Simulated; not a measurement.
# Mg2Ti4O10, r2SCAN: a self-consistent calculation at fixed positions

Program: an electronic-structure code (development build), plane waves with its own PAW datasets. The cell matches entry 2002319 of the Crystallography Open Database, at 1.049 times its volume per atom.

## Input

Lengths are in Å, energies in eV and positions fractional. Keys for the starting density, mixing and convergence are left out.

```yaml
crystal:
  lattice:
    - [1.90246737, 4.94184314, 0.0]
    - [1.90246737, -4.94184314, 0.0]
    - [0.0, 0.0, -10.1498793]
  atoms:
    - { symbol: Mg, position: [0.1943, 0.8057, 0.75] }
    - { symbol: Mg, position: [0.8057, 0.1943, 0.25] }
    - { symbol: Ti, position: [0.1341, 0.8659, 0.4343] }
    - { symbol: Ti, position: [0.8659, 0.1341, 0.9343] }
    - { symbol: Ti, position: [0.8659, 0.1341, 0.5657] }
    - { symbol: Ti, position: [0.1341, 0.8659, 0.0657] }
    - { symbol: O, position: [0.7775, 0.2225, 0.75] }
    - { symbol: O, position: [0.2225, 0.7775, 0.25] }
    - { symbol: O, position: [0.0458, 0.9542, 0.886] }
    - { symbol: O, position: [0.9542, 0.0458, 0.386] }
    - { symbol: O, position: [0.9542, 0.0458, 0.114] }
    - { symbol: O, position: [0.0458, 0.9542, 0.614] }
    - { symbol: O, position: [0.313, 0.687, 0.9362] }
    - { symbol: O, position: [0.687, 0.313, 0.4362] }
    - { symbol: O, position: [0.687, 0.313, 0.0638] }
    - { symbol: O, position: [0.313, 0.687, 0.5638] }
kpoints:
  mp_grid: { grid: [5, 5, 2], shift: [0.0, 0.0, 0.5] }
magnetization:
  spin_polarized: false
scf:
  occupations: { method: fermi_dirac }
  lower_state_search: "off"
hamiltonian:
  pseudopotentials: { kind: paw }
  xc: r2scan
basis:
  ecutwfc: 500
```

## Result

- Free energy: -19582.2259 eV per cell, -1223.8891 eV per atom (its zero depends on the PAW datasets)
- Energy extrapolated to zero smearing: -19582.2259 eV per cell
- Valence electrons: 128
- k-points at the start of the run: 9
- Spin: not polarised

Electrons near each atom are the smooth valence density's integral over a sphere (radii in Å: Mg 1.40, Ti 1.40, O 0.95). The spheres may overlap, only waves up to 11 Å⁻¹ are summed, and the values aren't ionic charges.

| Atom | Electrons |
|---|---|
| Mg 1 | 9.59 |
| Mg 2 | 9.59 |
| Ti 3 | 11.66 |
| Ti 4 | 11.66 |
| Ti 5 | 11.66 |
| Ti 6 | 11.66 |
| O 7 | 5.76 |
| O 8 | 5.76 |
| O 9 | 5.76 |
| O 10 | 5.76 |
| O 11 | 5.76 |
| O 12 | 5.76 |
| O 13 | 5.78 |
| O 14 | 5.78 |
| O 15 | 5.78 |
| O 16 | 5.78 |

Long-wave Fourier components of the smooth valence density, as its integral over the cell times exp(-iG·r), in electrons:

| h k l | d, Å | Re | Im |
|---|---|---|---|
| 0 0 2 | 5.075 | 16.2 | 0.00 |
| 1 -1 0 | 4.942 | -24.4 | 0.00 |
| 1 -1 1 | 4.443 | -5.74 | 0.00 |
| 1 -1 -1 | 4.443 | 5.74 | 0.00 |
| 0 1 0 | 3.551 | 39.5 | 0.00 |
| 1 0 0 | 3.551 | 39.5 | 0.00 |
| 1 -1 2 | 3.541 | 11.2 | 0.00 |
| 1 -1 -2 | 3.541 | 11.2 | 0.00 |
| 0 1 1 | 3.352 | -5.71 | 0.00 |
| 0 1 -1 | 3.352 | 5.71 | 0.00 |
| 1 0 1 | 3.352 | 5.71 | 0.00 |
| 1 0 -1 | 3.352 | -5.71 | 0.00 |
| 0 1 2 | 2.909 | 3.77 | 0.00 |
| 0 1 -2 | 2.909 | 3.77 | 0.00 |

This state isn't known to be the ground state.
